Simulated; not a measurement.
# Y2F2BrCl, PBE: a self-consistent calculation at fixed positions

Program: an electronic-structure code (development build), plane waves with its own PAW datasets. The cell is a crystal's, with a point defect. It was generated, and needn't be a real material.

## Input

Lengths are in Å, energies in eV and positions fractional. Keys for the starting density, mixing and convergence are left out.

```yaml
crystal:
  lattice:
    - [4.477684, 0.007042, 0.010805]
    - [-2.232743, 3.87747, -0.018369]
    - [-2.218891, 1.265313, 7.274566]
  atoms:
    - { symbol: "Y", position: [0.174936, 0.707156, 0.747983] }
    - { symbol: "Y", position: [0.733507, 0.230849, 0.279514] }
    - { symbol: F, position: [0.371121, 0.656099, 0.11197] }
    - { symbol: F, position: [0.629586, 0.365812, 0.898658] }
    - { symbol: Br, position: [0.038786, 0.866077, 0.338924] }
    - { symbol: Cl, position: [0.932594, 0.151455, 0.64089] }
kpoints:
  mp_grid: { grid: [5, 5, 3], shift: [0.5, 0.5, 0.5] }
magnetization:
  spin_polarized: false
scf:
  occupations: { method: gaussian, width: 0.0586 }
  lower_state_search: "off"
hamiltonian:
  pseudopotentials: { kind: paw }
  xc: pbe
basis:
  ecutwfc: 420
```

## Result

- Free energy: -13183.0003 eV per cell, -2197.1667 eV per atom (its zero depends on the PAW datasets)
- Energy extrapolated to zero smearing: -13182.9987 eV per cell
- Valence electrons: 50
- k-points at the start of the run: 38
- Spin: not polarised

Electrons near each atom are the smooth valence density's integral over a sphere (radii in Å: Y 1.40, F 0.96, Br 1.40, Cl 1.28). The spheres may overlap, only waves up to 11 Å⁻¹ are summed, and the values aren't ionic charges.

| Atom | Electrons |
|---|---|
| Y 1 | 8.86 |
| Y 2 | 9.01 |
| F 3 | 6.65 |
| F 4 | 6.65 |
| Br 5 | 6.40 |
| Cl 6 | 6.42 |

Long-wave Fourier components of the smooth valence density, as its integral over the cell times exp(-iG·r), in electrons:

| h k l | d, Å | Re | Im |
|---|---|---|---|
| 0 0 1 | 7.284 | 1.59 | -0.52 |
| 0 1 0 | 3.826 | -3.14 | -0.40 |
| 1 0 0 | 3.825 | 1.99 | 1.67 |
| 1 -1 -1 | 3.809 | -4.18 | -0.98 |
| 1 -1 0 | 3.659 | -11.7 | -0.40 |
| 1 0 -1 | 3.659 | -15.2 | -5.29 |
| 0 1 1 | 3.649 | -9.98 | -0.84 |
| 0 0 2 | 3.642 | -12.1 | 1.10 |
| 0 1 -1 | 3.174 | -7.14 | 4.37 |
| 1 0 1 | 3.167 | -6.38 | 2.04 |
| 1 -1 -2 | 3.148 | -7.38 | 1.33 |
| 1 -1 1 | 2.910 | 1.77 | -1.16 |
| 1 0 -2 | 2.902 | 2.38 | 1.13 |
| 0 1 2 | 2.892 | 3.84 | -1.39 |

This state isn't known to be the ground state.
